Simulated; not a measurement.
# Ba2Fe4S5Nb, PBE: a self-consistent calculation at fixed positions

Program: an electronic-structure code (development build), plane waves with its own PAW datasets. The cell is a crystal's, with a point defect. It was generated, and needn't be a real material.

## Input

Lengths are in Å, energies in eV and positions fractional. Keys for the starting density, mixing and convergence are left out.

```yaml
crystal:
  lattice:
    - [4.362504, 5.542628, 0.001232]
    - [4.329494, -5.516785, -0.004319]
    - [0.001858, -0.002615, -5.16489]
  atoms:
    - { symbol: Ba, position: [0.689769, 0.323671, 0.755019] }
    - { symbol: Ba, position: [0.320876, 0.683206, 0.247602] }
    - { symbol: Fe, position: [0.843696, 0.842692, 0.993315] }
    - { symbol: Fe, position: [0.161847, 0.157357, 0.495552] }
    - { symbol: Fe, position: [0.146664, 0.150856, 0.005807] }
    - { symbol: Fe, position: [0.848107, 0.851158, 0.495853] }
    - { symbol: S, position: [0.586425, 0.833502, 0.747721] }
    - { symbol: Nb, position: [0.420029, 0.165653, 0.245585] }
    - { symbol: S, position: [0.830344, 0.582657, 0.245587] }
    - { symbol: S, position: [0.170354, 0.411242, 0.75007] }
    - { symbol: S, position: [0.112904, 0.885603, 0.744074] }
    - { symbol: S, position: [0.883824, 0.113275, 0.246279] }
kpoints:
  mp_grid: { grid: [3, 3, 4], shift: [0.0, 0.0, 0.5] }
magnetization:
  spin_polarized: false
scf:
  occupations: { method: fermi_dirac }
  lower_state_search: "off"
hamiltonian:
  pseudopotentials: { kind: paw }
  xc: pbe
basis:
  ecutwfc: 420
```

## Result

- Free energy: -38890.1377 eV per cell, -3240.8448 eV per atom (its zero depends on the PAW datasets)
- Energy extrapolated to zero smearing: -38889.9736 eV per cell
- Valence electrons: 127
- k-points at the start of the run: 18
- Spin: not polarised

Electrons near each atom are the smooth valence density's integral over a sphere (radii in Å: Ba 1.40, Fe 1.40, S 1.32, Nb 1.40). The spheres may overlap, only waves up to 11 Å⁻¹ are summed, and the values aren't ionic charges.

| Atom | Electrons |
|---|---|
| Ba 1 | 7.38 |
| Ba 2 | 7.36 |
| Fe 3 | 16.20 |
| Fe 4 | 16.35 |
| Fe 5 | 16.36 |
| Fe 6 | 16.19 |
| S 7 | 5.43 |
| Nb 8 | 11.57 |
| S 9 | 5.40 |
| S 10 | 5.43 |
| S 11 | 5.58 |
| S 12 | 5.62 |

Long-wave Fourier components of the smooth valence density, as its integral over the cell times exp(-iG·r), in electrons:

| h k l | d, Å | Re | Im |
|---|---|---|---|
| 1 0 0 | 6.854 | 25.8 | -2.59 |
| 0 1 0 | 6.814 | 34.3 | -5.37 |
| 1 -1 0 | 5.530 | 49.7 | -5.47 |
| 0 0 1 | 5.165 | 0.58 | -6.26 |
| 1 1 0 | 4.346 | -18.5 | 2.16 |
| 1 0 -1 | 4.125 | 5.66 | -3.30 |
| 1 0 1 | 4.125 | -4.68 | 5.53 |
| 0 1 1 | 4.119 | -3.72 | -2.82 |
| 0 1 -1 | 4.114 | 3.14 | 3.35 |
| 1 -1 -1 | 3.776 | 4.76 | 0.54 |
| 1 -1 1 | 3.773 | -5.10 | -0.23 |
| 2 0 0 | 3.427 | -20.5 | 4.47 |
| 0 2 0 | 3.407 | -23.9 | -3.51 |
| 2 -1 0 | 3.401 | 32.2 | 3.57 |

This state isn't known to be the ground state.
